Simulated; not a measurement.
# B16Lu8, r2SCAN: a self-consistent calculation at fixed positions

Program: an electronic-structure code (development build), plane waves with its own PAW datasets. The cell is disordered. It was generated, and needn't be a real material.

## Input

Lengths are in Å, energies in eV and positions fractional. Keys for the starting density, mixing and convergence are left out.

```yaml
crystal:
  lattice:
    - [6.290126, 0.098605, 0.197801]
    - [-0.486936, 6.284103, -0.477718]
    - [2.099055, -0.331944, 7.382544]
  atoms:
    - { symbol: B, position: [0.539721, 0.545118, 0.929806] }
    - { symbol: B, position: [0.85393, 0.882673, 0.110189] }
    - { symbol: B, position: [0.925353, 0.597377, 0.875078] }
    - { symbol: B, position: [0.918792, 0.093218, 0.970668] }
    - { symbol: B, position: [0.17576, 0.832426, 0.658254] }
    - { symbol: B, position: [0.717887, 0.275773, 0.916931] }
    - { symbol: B, position: [0.03747, 0.565232, 0.618307] }
    - { symbol: B, position: [0.543976, 0.0579, 0.020827] }
    - { symbol: B, position: [0.50371, 0.657405, 0.610139] }
    - { symbol: B, position: [0.742015, 0.438284, 0.117321] }
    - { symbol: B, position: [0.538499, 0.482435, 0.394798] }
    - { symbol: B, position: [0.36072, 0.488639, 0.776365] }
    - { symbol: B, position: [0.935767, 0.411302, 0.322349] }
    - { symbol: B, position: [0.989858, 0.571003, 0.141387] }
    - { symbol: B, position: [0.628814, 0.695607, 0.149915] }
    - { symbol: B, position: [0.440135, 0.931772, 0.677374] }
    - { symbol: Lu, position: [0.018123, 0.042003, 0.337582] }
    - { symbol: Lu, position: [0.533093, 0.027762, 0.373647] }
    - { symbol: Lu, position: [0.253542, 0.285406, 0.027429] }
    - { symbol: Lu, position: [0.781917, 0.850116, 0.723578] }
    - { symbol: Lu, position: [0.7159, 0.345073, 0.621327] }
    - { symbol: Lu, position: [0.141476, 0.208122, 0.674834] }
    - { symbol: Lu, position: [0.238219, 0.812364, 0.963742] }
    - { symbol: Lu, position: [0.250343, 0.642467, 0.320995] }
kpoints:
  mp_grid: { grid: [3, 3, 3], shift: [0.0, 0.5, 0.5] }
magnetization:
  spin_polarized: false
scf:
  occupations: { method: gaussian, width: 0.0179 }
  lower_state_search: "off"
hamiltonian:
  pseudopotentials: { kind: paw }
  xc: r2scan
basis:
  ecutwfc: 500
```

## Result

- Free energy: -120442.0347 eV per cell, -5018.4181 eV per atom (its zero depends on the PAW datasets)
- Energy extrapolated to zero smearing: -120442.0341 eV per cell
- Valence electrons: 248
- k-points at the start of the run: 14
- Spin: not polarised

Electrons near each atom are the smooth valence density's integral over a sphere (radii in Å: B 1.15, Lu 1.40). The spheres may overlap, only waves up to 11 Å⁻¹ are summed, and the values aren't ionic charges.

| Atom | Electrons |
|---|---|
| B 1 | 2.86 |
| B 2 | 3.09 |
| B 3 | 2.61 |
| B 4 | 2.85 |
| B 5 | 2.99 |
| B 6 | 3.11 |
| B 7 | 2.98 |
| B 8 | 2.70 |
| B 9 | 3.12 |
| B 10 | 3.02 |
| B 11 | 2.64 |
| B 12 | 3.14 |
| B 13 | 2.87 |
| B 14 | 3.09 |
| B 15 | 3.00 |
| B 16 | 3.12 |
| Lu 17 | 23.28 |
| Lu 18 | 23.17 |
| Lu 19 | 23.37 |
| Lu 20 | 23.35 |
| Lu 21 | 23.45 |
| Lu 22 | 23.33 |
| Lu 23 | 23.48 |
| Lu 24 | 23.38 |

Long-wave Fourier components of the smooth valence density, as the integral over the cell of the density times exp(-iG·r), in electrons:

| h k l | d, Å | Re | Im |
|---|---|---|---|
| 0 0 1 | 7.266 | -14.5 | 7.20 |
| 0 1 0 | 6.260 | 28.7 | -9.40 |
| 1 0 0 | 5.997 | 13.5 | -30.2 |
| 1 0 1 | 5.497 | -27.8 | -29.5 |
| 0 1 -1 | 5.061 | -21.5 | 20.6 |
| 0 1 1 | 4.477 | 0.20 | 6.19 |
| 1 -1 1 | 4.388 | 23.4 | 18.9 |
| 1 -1 0 | 4.383 | 5.42 | 11.9 |
| 1 1 0 | 4.280 | 10.9 | -0.58 |
| 1 0 -1 | 4.069 | 30.5 | -40.8 |
| 1 1 1 | 3.913 | 5.76 | -11.6 |
| 0 0 2 | 3.633 | -13.1 | 6.95 |
| 1 0 2 | 3.621 | 7.09 | -34.7 |
| 1 1 -1 | 3.498 | -23.9 | 19.8 |

This state isn't known to be the ground state.
